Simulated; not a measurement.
# Sr4Zn4As6P, r2SCAN: a self-consistent calculation at fixed positions

Program: an electronic-structure code (development build), plane waves with its own PAW datasets. The cell is a crystal's, with a point defect. It was generated, and needn't be a real material.

## Input

Lengths are in Å, energies in eV and positions fractional. Keys for the starting density, mixing and convergence are left out.

```yaml
crystal:
  lattice:
    - [0.010092, 4.503979, 0.001544]
    - [8.47685, -2.232855, -0.022552]
    - [-1.050336, 2.246069, -10.108994]
  atoms:
    - { symbol: Sr, position: [0.188795, 0.86134, 0.349868] }
    - { symbol: Sr, position: [0.775555, 0.127659, 0.663502] }
    - { symbol: Sr, position: [0.395693, 0.720947, 0.950026] }
    - { symbol: Sr, position: [0.607418, 0.232712, 0.05911] }
    - { symbol: Zn, position: [0.04254, 0.751897, 0.674906] }
    - { symbol: Zn, position: [0.011653, 0.249663, 0.318367] }
    - { symbol: Zn, position: [0.429685, 0.47392, 0.642553] }
    - { symbol: Zn, position: [0.600765, 0.528967, 0.364605] }
    - { symbol: As, position: [0.098203, 0.019083, 0.868589] }
    - { symbol: As, position: [0.967566, 0.994203, 0.11002] }
    - { symbol: As, position: [0.12357, 0.528334, 0.202847] }
    - { symbol: As, position: [0.793751, 0.483152, 0.772911] }
    - { symbol: As, position: [0.349286, 0.226468, 0.468554] }
    - { symbol: As, position: [0.572851, 0.765214, 0.563029] }
    - { symbol: P, position: [0.224466, 0.410084, 0.922064] }
kpoints:
  mp_grid: { grid: [4, 2, 2], shift: [0.0, 0.0, 0.0] }
magnetization:
  spin_polarized: false
scf:
  occupations: { method: fermi_dirac }
  lower_state_search: "off"
hamiltonian:
  pseudopotentials: { kind: paw }
  xc: r2scan
basis:
  ecutwfc: 500
```

## Result

- Free energy: -57478.5453 eV per cell, -3831.9030 eV per atom (its zero depends on the PAW datasets)
- Energy extrapolated to zero smearing: -57478.4648 eV per cell
- Valence electrons: 183
- k-points at the start of the run: 12
- Spin: not polarised

Electrons near each atom are the smooth valence density's integral over a sphere (radii in Å: Sr 1.40, Zn 1.40, As 1.40, P 1.39). The spheres may overlap, only waves up to 11 Å⁻¹ are summed, and the values aren't ionic charges.

| Atom | Electrons |
|---|---|
| Sr 1 | 8.00 |
| Sr 2 | 8.04 |
| Sr 3 | 8.10 |
| Sr 4 | 8.03 |
| Zn 5 | 11.21 |
| Zn 6 | 11.04 |
| Zn 7 | 11.26 |
| Zn 8 | 11.01 |
| As 9 | 14.03 |
| As 10 | 14.05 |
| As 11 | 14.00 |
| As 12 | 14.13 |
| As 13 | 14.12 |
| As 14 | 14.16 |
| P 15 | 4.33 |

Long-wave Fourier components of the smooth valence density, as its integral over the cell times exp(-iG·r), in electrons:

| h k l | d, Å | Re | Im |
|---|---|---|---|
| 0 0 1 | 10.112 | -13.9 | 6.84 |
| 0 1 0 | 8.438 | -11.2 | -1.97 |
| 0 1 -1 | 6.828 | 28.8 | -1.41 |
| 0 1 1 | 6.178 | 1.15 | -3.67 |
| 0 0 2 | 5.056 | -9.66 | -5.16 |
| 0 1 -2 | 4.545 | 10.4 | -1.70 |
| 1 0 0 | 4.282 | 12.1 | -10.2 |
| 1 -1 1 | 4.272 | 2.76 | 5.26 |
| 1 0 1 | 4.235 | 13.4 | -11.4 |
| 1 -1 0 | 4.228 | 24.5 | -3.06 |
| 0 2 0 | 4.219 | 10.2 | -6.16 |
| 0 1 2 | 4.156 | 36.5 | -2.45 |
| 0 2 -1 | 4.042 | 33.0 | -3.61 |
| 0 2 1 | 3.761 | 28.8 | -0.38 |

This state isn't known to be the ground state.
